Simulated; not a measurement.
# RhS2, a composed functional: a self-consistent calculation at fixed positions

Program: an electronic-structure code (development build), plane waves with its own PAW datasets. The cell is a known structure type with other elements put in, at an estimated volume. It was generated, and needn't be a real material.

## Input

Lengths are in Å, energies in eV and positions fractional. Keys for the starting density, mixing and convergence are left out.

```yaml
crystal:
  lattice:
    - [0.0, 3.011041, 3.011041]
    - [3.011041, 0.0, 3.011041]
    - [3.011041, 3.011041, 0.0]
  atoms:
    - { symbol: Rh, position: [0.0, 0.0, 0.0] }
    - { symbol: S, position: [0.25, 0.25, 0.25] }
    - { symbol: S, position: [0.75, 0.75, 0.75] }
kpoints:
  mp_grid: { grid: [5, 5, 5], shift: [0.0, 0.0, 0.0] }
magnetization:
  spin_polarized: false
scf:
  occupations: { method: fermi_dirac }
  lower_state_search: "off"
hamiltonian:
  pseudopotentials: { kind: paw }
  xc:
    exchange: { pbe: { weight: 1.0, kappa: 0.871, mu: 0.1944 } }
    correlation: { pbe: { weight: 1.0, beta: 0.0891 } }
basis:
  ecutwfc: 420
```

## Result

- Free energy: -8169.1261 eV per cell, -2723.0420 eV per atom (its zero depends on the PAW datasets)
- Energy extrapolated to zero smearing: -8169.0903 eV per cell
- Valence electrons: 29
- k-points at the start of the run: 10
- Spin: not polarised

Electrons near each atom are the smooth valence density's integral over a sphere (radii in Å: Rh 1.40, S 1.32). The spheres may overlap, only waves up to 11 Å⁻¹ are summed, and the values aren't ionic charges.

| Atom | Electrons |
|---|---|
| Rh 1 | 16.06 |
| S 2 | 5.12 |
| S 3 | 5.12 |

Long-wave Fourier components of the smooth valence density, as its integral over the cell times exp(-iG·r), in electrons:

| h k l | d, Å | Re | Im |
|---|---|---|---|
| 1 1 1 | 3.477 | 11.9 | 0.00 |
| 0 0 1 | 3.477 | 11.9 | 0.00 |
| 0 1 0 | 3.477 | 11.9 | 0.00 |
| 1 0 0 | 3.477 | 11.9 | 0.00 |
| 0 1 1 | 3.011 | 5.59 | 0.00 |
| 1 0 1 | 3.011 | 5.59 | 0.00 |
| 1 1 0 | 3.011 | 5.59 | 0.00 |
| 0 1 -1 | 2.129 | 9.32 | 0.00 |
| 1 0 -1 | 2.129 | 9.32 | 0.00 |
| 1 1 2 | 2.129 | 9.32 | 0.00 |
| 1 2 1 | 2.129 | 9.32 | 0.00 |
| 1 -1 0 | 2.129 | 9.32 | 0.00 |
| 2 1 1 | 2.129 | 9.32 | 0.00 |
| 0 2 1 | 1.816 | 5.60 | 0.00 |

This state isn't known to be the ground state.
